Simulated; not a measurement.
# InHgK2S4Se, a composed functional: a self-consistent calculation at fixed positions

Program: an electronic-structure code (development build), plane waves with its own PAW datasets. The cell is a crystal's, with a point defect. It was generated, and needn't be a real material.

## Input

Lengths are in Å, energies in eV and positions fractional. Keys for the starting density, mixing and convergence are left out.

```yaml
crystal:
  lattice:
    - [-4.018438, 4.169109, 3.407327]
    - [4.092366, -4.203427, 3.532993]
    - [4.093234, 4.278224, -3.447168]
  atoms:
    - { symbol: In, position: [0.514196, 0.522326, 0.015752] }
    - { symbol: Hg, position: [0.002403, 0.008211, 0.990475] }
    - { symbol: K, position: [0.49619, 0.992985, 0.486419] }
    - { symbol: K, position: [0.991061, 0.498643, 0.480077] }
    - { symbol: S, position: [0.557206, 0.552455, 0.637738] }
    - { symbol: S, position: [0.433062, 0.092511, 0.9991] }
    - { symbol: S, position: [0.917343, 0.909349, 0.349189] }
    - { symbol: S, position: [0.085299, 0.427954, 0.006644] }
    - { symbol: Se, position: [0.570068, 0.860545, 0.943188] }
kpoints:
  mp_grid: { grid: [4, 4, 3], shift: [0.5, 0.0, 0.0] }
magnetization:
  spin_polarized: false
scf:
  occupations: { method: gaussian, width: 0.0187 }
  lower_state_search: "off"
hamiltonian:
  pseudopotentials: { kind: paw }
  xc:
    exchange: { pbe: { weight: 1.0, kappa: 1.173, mu: 0.2195 } }
    correlation: lda
basis:
  ecutwfc: 420
```

## Result

- Free energy: -31895.1947 eV per cell, -3543.9105 eV per atom (its zero depends on the PAW datasets)
- Energy extrapolated to zero smearing: -31895.1941 eV per cell
- Valence electrons: 91
- k-points at the start of the run: 24
- Spin: not polarised

Electrons near each atom are the smooth valence density's integral over a sphere (radii in Å: In 1.40, Hg 1.40, K 1.40, S 1.32, Se 1.40). The spheres may overlap, only waves up to 11 Å⁻¹ are summed, and the values aren't ionic charges.

| Atom | Electrons |
|---|---|
| In 1 | 11.52 |
| Hg 2 | 18.61 |
| K 3 | 7.82 |
| K 4 | 7.82 |
| S 5 | 5.26 |
| S 6 | 5.44 |
| S 7 | 5.25 |
| S 8 | 5.27 |
| Se 9 | 15.44 |

Long-wave Fourier components of the smooth valence density, as its integral over the cell times exp(-iG·r), in electrons:

| h k l | d, Å | Re | Im |
|---|---|---|---|
| 0 0 1 | 5.931 | 30.7 | 2.91 |
| 1 -1 0 | 5.824 | 14.5 | 14.4 |
| 0 1 -1 | 5.388 | 17.6 | 4.23 |
| 0 1 0 | 5.349 | 14.5 | 11.0 |
| 1 0 0 | 5.336 | -6.48 | 6.48 |
| 1 0 -1 | 5.238 | -3.56 | 8.70 |
| 1 -1 1 | 4.223 | 20.7 | 13.2 |
| 1 -1 -1 | 4.092 | 28.9 | 13.0 |
| 1 1 -1 | 3.470 | 8.59 | -4.63 |
| 1 0 1 | 3.321 | -5.45 | -6.41 |
| 0 1 -2 | 3.319 | 16.8 | -9.75 |
| 1 -2 1 | 3.308 | 8.34 | 2.62 |
| 0 1 1 | 3.291 | 10.1 | 4.02 |
| 1 -2 0 | 3.266 | 12.1 | 0.66 |

This state isn't known to be the ground state.
